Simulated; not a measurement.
# NdCd2Rb, a composed functional: a self-consistent calculation at fixed positions

Program: an electronic-structure code (development build), plane waves with its own PAW datasets. The cell is a known structure type with other elements put in, then strained and with its atoms displaced. It was generated, and needn't be a real material.

## Input

Lengths are in Å, energies in eV and positions fractional. Keys for the starting density, mixing and convergence are left out.

```yaml
crystal:
  lattice:
    - [2.164806, 3.696076, -0.043024]
    - [-2.094757, 3.655633, -0.059911]
    - [-2.08738, 1.096922, 8.025834]
  atoms:
    - { symbol: Nd, position: [0.503004, 0.990835, 0.499543] }
    - { symbol: Cd, position: [0.223328, 0.530948, 0.699094] }
    - { symbol: Cd, position: [0.776887, 0.465987, 0.304322] }
    - { symbol: Rb, position: [0.000437, 0.992935, 0.000851] }
kpoints:
  mp_grid: { grid: [5, 5, 3], shift: [0.0, 0.5, 0.0] }
magnetization:
  spin_polarized: false
scf:
  occupations: { method: fermi_dirac }
  lower_state_search: standard
hamiltonian:
  pseudopotentials: { kind: paw }
  xc: { exchange: r2scan, correlation: pbesol }
basis:
  ecutwfc: 500
```

## Result

- Free energy: -27189.7593 eV per cell, -6797.4398 eV per atom (its zero depends on the PAW datasets)
- Energy extrapolated to zero smearing: -27189.5542 eV per cell
- Valence electrons: 63
- k-points at the start of the run: 38
- Spin: not polarised

Electrons near each atom are the smooth valence density's integral over a sphere (radii in Å: Nd 1.40, Cd 1.40, Rb 1.40). The spheres may overlap, only waves up to 11 Å⁻¹ are summed, and the values aren't ionic charges.

| Atom | Electrons |
|---|---|
| Nd 1 | 11.65 |
| Cd 2 | 18.87 |
| Cd 3 | 18.88 |
| Rb 4 | 7.51 |

Long-wave Fourier components of the smooth valence density, as its integral over the cell times exp(-iG·r), in electrons:

| h k l | d, Å | Re | Im |
|---|---|---|---|
| 0 0 1 | 8.049 | -16.8 | 0.05 |
| 0 0 2 | 4.024 | -10.6 | 0.53 |
| 1 0 0 | 3.669 | 2.27 | 0.14 |
| 1 1 0 | 3.647 | -1.74 | -0.09 |
| 0 1 1 | 3.602 | 1.06 | -0.28 |
| 1 0 -1 | 3.558 | -16.5 | -0.46 |
| 0 1 0 | 3.518 | -16.3 | 0.40 |
| 1 1 1 | 3.489 | -15.6 | 0.55 |
| 1 1 -1 | 3.178 | 37.4 | 0.97 |
| 1 0 1 | 3.155 | 35.7 | -0.42 |
| 0 1 2 | 3.098 | 35.7 | 0.28 |
| 1 0 -2 | 2.955 | 10.2 | 0.45 |
| 0 1 -1 | 2.944 | 11.2 | 0.13 |
| 1 1 2 | 2.886 | 13.0 | -0.35 |

This state isn't known to be the ground state.
